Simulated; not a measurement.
# PbTiO3, PBE: a self-consistent calculation at fixed positions

Program: an electronic-structure code (development build), plane waves with its own PAW datasets. The cell matches entry 2107526 of the Crystallography Open Database, at 1.049 times its volume per atom.

## Input

Lengths are in Å, energies in eV and positions fractional. Keys for the starting density, mixing and convergence are left out.

```yaml
crystal:
  lattice:
    - [4.006401, 0.0, 0.0]
    - [0.0, 4.006401, 0.0]
    - [0.0, 0.0, 4.104542]
  atoms:
    - { symbol: Pb, position: [0.0, 0.0, 0.0] }
    - { symbol: Ti, position: [0.5, 0.5, 0.525] }
    - { symbol: O, position: [0.5, 0.5, 0.072] }
    - { symbol: O, position: [0.5, 0.0, 0.572] }
    - { symbol: O, position: [0.0, 0.5, 0.572] }
kpoints:
  mp_grid: { grid: [5, 5, 5], shift: [0.0, 0.0, 0.0] }
magnetization:
  spin_polarized: false
scf:
  occupations: { method: fermi_dirac }
  lower_state_search: "off"
hamiltonian:
  pseudopotentials: { kind: paw }
  xc: pbe
basis:
  ecutwfc: 420
```

## Result

- Free energy: -16112.3693 eV per cell, -3222.4739 eV per atom (its zero depends on the PAW datasets)
- Energy extrapolated to zero smearing: -16112.3693 eV per cell
- Valence electrons: 44
- k-points at the start of the run: 18
- Spin: not polarised

Electrons near each atom are the smooth valence density's integral over a sphere (radii in Å: Pb 1.40, Ti 1.40, O 0.95). The spheres may overlap, only waves up to 11 Å⁻¹ are summed, and the values aren't ionic charges.

| Atom | Electrons |
|---|---|
| Pb 1 | 11.76 |
| Ti 2 | 11.65 |
| O 3 | 5.65 |
| O 4 | 5.66 |
| O 5 | 5.66 |

Long-wave Fourier components of the smooth valence density, as its integral over the cell times exp(-iG·r), in electrons:

| h k l | d, Å | Re | Im |
|---|---|---|---|
| 0 0 1 | 4.104 | -3.75 | 3.60 |
| 0 1 0 | 4.006 | -4.35 | 0.00 |
| 1 0 0 | 4.006 | -4.35 | 0.00 |
| 0 1 1 | 2.867 | 9.99 | 0.84 |
| 0 1 -1 | 2.867 | 9.99 | -0.84 |
| 1 0 1 | 2.867 | 9.99 | 0.84 |
| 1 0 -1 | 2.867 | 9.99 | -0.84 |
| 1 1 0 | 2.833 | 9.48 | 0.00 |
| 1 -1 0 | 2.833 | 9.48 | 0.00 |
| 1 1 1 | 2.332 | 9.70 | -3.94 |
| 1 1 -1 | 2.332 | 9.70 | 3.94 |
| 1 -1 1 | 2.332 | 9.70 | -3.94 |
| 1 -1 -1 | 2.332 | 9.70 | 3.94 |
| 0 0 2 | 2.052 | 14.9 | -8.95 |

This state isn't known to be the ground state.
